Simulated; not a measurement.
# CrYSr2O6, PBEsol: a self-consistent calculation at fixed positions

Program: an electronic-structure code (development build), plane waves with its own PAW datasets. The cell is a known structure type with other elements put in, at an estimated volume. It was generated, and needn't be a real material.

## Input

Lengths are in Å, energies in eV and positions fractional. Keys for the starting density, mixing and convergence are left out.

```yaml
crystal:
  lattice:
    - [0.0, 4.12913041, 4.12913041]
    - [4.12913041, 0.0, 4.12913041]
    - [4.12913041, 4.12913041, 0.0]
  atoms:
    - { symbol: Cr, position: [0.0, 0.0, 0.0], spin: -2.94 }
    - { symbol: "Y", position: [0.5, 0.5, 0.5] }
    - { symbol: Sr, position: [0.25, 0.25, 0.25] }
    - { symbol: Sr, position: [0.75, 0.75, 0.75] }
    - { symbol: O, position: [0.770032644, 0.229967356, 0.229967356] }
    - { symbol: O, position: [0.229967356, 0.770032644, 0.770032644] }
    - { symbol: O, position: [0.229967356, 0.770032644, 0.229967356] }
    - { symbol: O, position: [0.770032644, 0.229967356, 0.770032644] }
    - { symbol: O, position: [0.229967356, 0.229967356, 0.770032644] }
    - { symbol: O, position: [0.770032644, 0.770032644, 0.229967356] }
kpoints:
  mp_grid: { grid: [4, 4, 4], shift: [0.0, 0.0, 0.0] }
magnetization:
  spin_polarized: true
scf:
  occupations: { method: fermi_dirac }
  lower_state_search: "off"
hamiltonian:
  pseudopotentials: { kind: paw }
  xc: pbesol
basis:
  ecutwfc: 420
```

## Result

- Free energy: -17505.5068 eV per cell, -1750.5507 eV per atom (its zero depends on the PAW datasets)
- Valence electrons: 81
- Spin: collinear
- Total spin moment of the cell: about -1.0 μB

Electrons near each atom are the smooth valence density's integral over a sphere (radii in Å: Cr 1.40, Y 1.40, Sr 1.40, O 0.95). The spheres may overlap, only waves up to 11 Å⁻¹ are summed, and the values aren't ionic charges. The spin moments are the program's own, from other spheres that don't overlap.

| Atom | Electrons | Spin moment, μB |
|---|---|---|
| Cr 1 | 14.76 | -0.91 |
| Y 2 | 9.22 | -0.01 |
| Sr 3 | 7.95 | 0.00 |
| Sr 4 | 7.95 | 0.00 |
| O 5 | 5.63 | 0.02 |
| O 6 | 5.63 | 0.02 |
| O 7 | 5.63 | 0.02 |
| O 8 | 5.63 | 0.02 |
| O 9 | 5.63 | 0.02 |
| O 10 | 5.63 | 0.02 |

Long-wave Fourier components of the smooth valence density, as its integral over the cell times exp(-iG·r), in electrons:

| h k l | d, Å | Re | Im |
|---|---|---|---|
| 0 1 0 | 4.768 | 7.75 | 0.00 |
| 1 0 0 | 4.768 | 7.75 | 0.00 |
| 1 1 1 | 4.768 | 7.75 | 0.00 |
| 0 0 1 | 4.768 | 7.75 | 0.00 |
| 0 1 1 | 4.129 | 16.2 | 0.00 |
| 1 0 1 | 4.129 | 16.2 | 0.00 |
| 1 1 0 | 4.129 | 16.2 | 0.00 |
| 1 -1 0 | 2.920 | 14.7 | 0.00 |
| 0 1 -1 | 2.920 | 14.7 | 0.00 |
| 1 0 -1 | 2.920 | 14.7 | 0.00 |
| 1 1 2 | 2.920 | 14.7 | 0.00 |
| 1 2 1 | 2.920 | 14.7 | 0.00 |
| 2 1 1 | 2.920 | 14.7 | 0.00 |
| 0 2 1 | 2.490 | 2.86 | 0.00 |

This state isn't known to be the ground state.
